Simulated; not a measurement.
# Ru4N4, a composed functional: a self-consistent calculation at fixed positions

Program: an electronic-structure code (development build), plane waves with its own PAW datasets. The cell is a known structure type with other elements put in, at an estimated volume. It was generated, and needn't be a real material.

## Input

Lengths are in Å, energies in eV and positions fractional. Keys for the starting density, mixing and convergence are left out.

```yaml
crystal:
  lattice:
    - [4.805633, 0.0, 0.0]
    - [0.0, 2.984817, 0.0]
    - [0.0, 0.0, 5.304594]
  atoms:
    - { symbol: Ru, position: [0.0053, 0.25, 0.2037] }
    - { symbol: Ru, position: [0.4947, 0.75, 0.7037] }
    - { symbol: Ru, position: [0.5053, 0.25, 0.2963] }
    - { symbol: Ru, position: [0.9947, 0.75, 0.7963] }
    - { symbol: "N", position: [0.1992, 0.25, 0.5808] }
    - { symbol: "N", position: [0.3008, 0.75, 0.0808] }
    - { symbol: "N", position: [0.6992, 0.25, 0.9192] }
    - { symbol: "N", position: [0.8008, 0.75, 0.4192] }
kpoints:
  mp_grid: { grid: [4, 6, 4], shift: [0.0, 0.5, 0.5] }
magnetization:
  spin_polarized: false
scf:
  occupations: { method: fermi_dirac, width: 0.0153 }
  lower_state_search: "off"
hamiltonian:
  pseudopotentials: { kind: paw }
  xc: { exchange: rpbe, correlation: pbe }
basis:
  ecutwfc: 420
```

## Result

- Free energy: -25078.7182 eV per cell, -3134.8398 eV per atom (its zero depends on the PAW datasets)
- Energy extrapolated to zero smearing: -25078.7142 eV per cell
- Valence electrons: 84
- k-points at the start of the run: 18
- Spin: not polarised

Electrons near each atom are the smooth valence density's integral over a sphere (radii in Å: Ru 1.40, N 1.02). The spheres may overlap, only waves up to 11 Å⁻¹ are summed, and the values aren't ionic charges.

| Atom | Electrons |
|---|---|
| Ru 1 | 15.82 |
| Ru 2 | 15.82 |
| Ru 3 | 15.82 |
| Ru 4 | 15.82 |
| N 5 | 4.95 |
| N 6 | 4.95 |
| N 7 | 4.95 |
| N 8 | 4.95 |

Long-wave Fourier components of the smooth valence density, as its integral over the cell times exp(-iG·r), in electrons:

| h k l | d, Å | Re | Im |
|---|---|---|---|
| 1 0 1 | 3.562 | 8.49 | 0.00 |
| 1 0 -1 | 3.562 | 8.49 | 0.00 |
| 0 0 2 | 2.652 | -22.1 | 0.00 |
| 0 1 1 | 2.601 | -26.3 | 0.00 |
| 0 1 -1 | 2.601 | 26.3 | 0.00 |
| 2 0 0 | 2.403 | 21.8 | 0.00 |
| 1 0 2 | 2.322 | -8.74 | 0.00 |
| 1 0 -2 | 2.322 | 8.74 | 0.00 |
| 1 1 1 | 2.288 | 7.97 | 0.00 |
| 1 1 -1 | 2.288 | 7.97 | 0.00 |
| 1 -1 1 | 2.288 | -7.97 | 0.00 |
| 1 -1 -1 | 2.288 | -7.97 | 0.00 |
| 2 0 1 | 2.189 | 1.05 | 0.00 |
| 2 0 -1 | 2.189 | -1.05 | 0.00 |

This state isn't known to be the ground state.
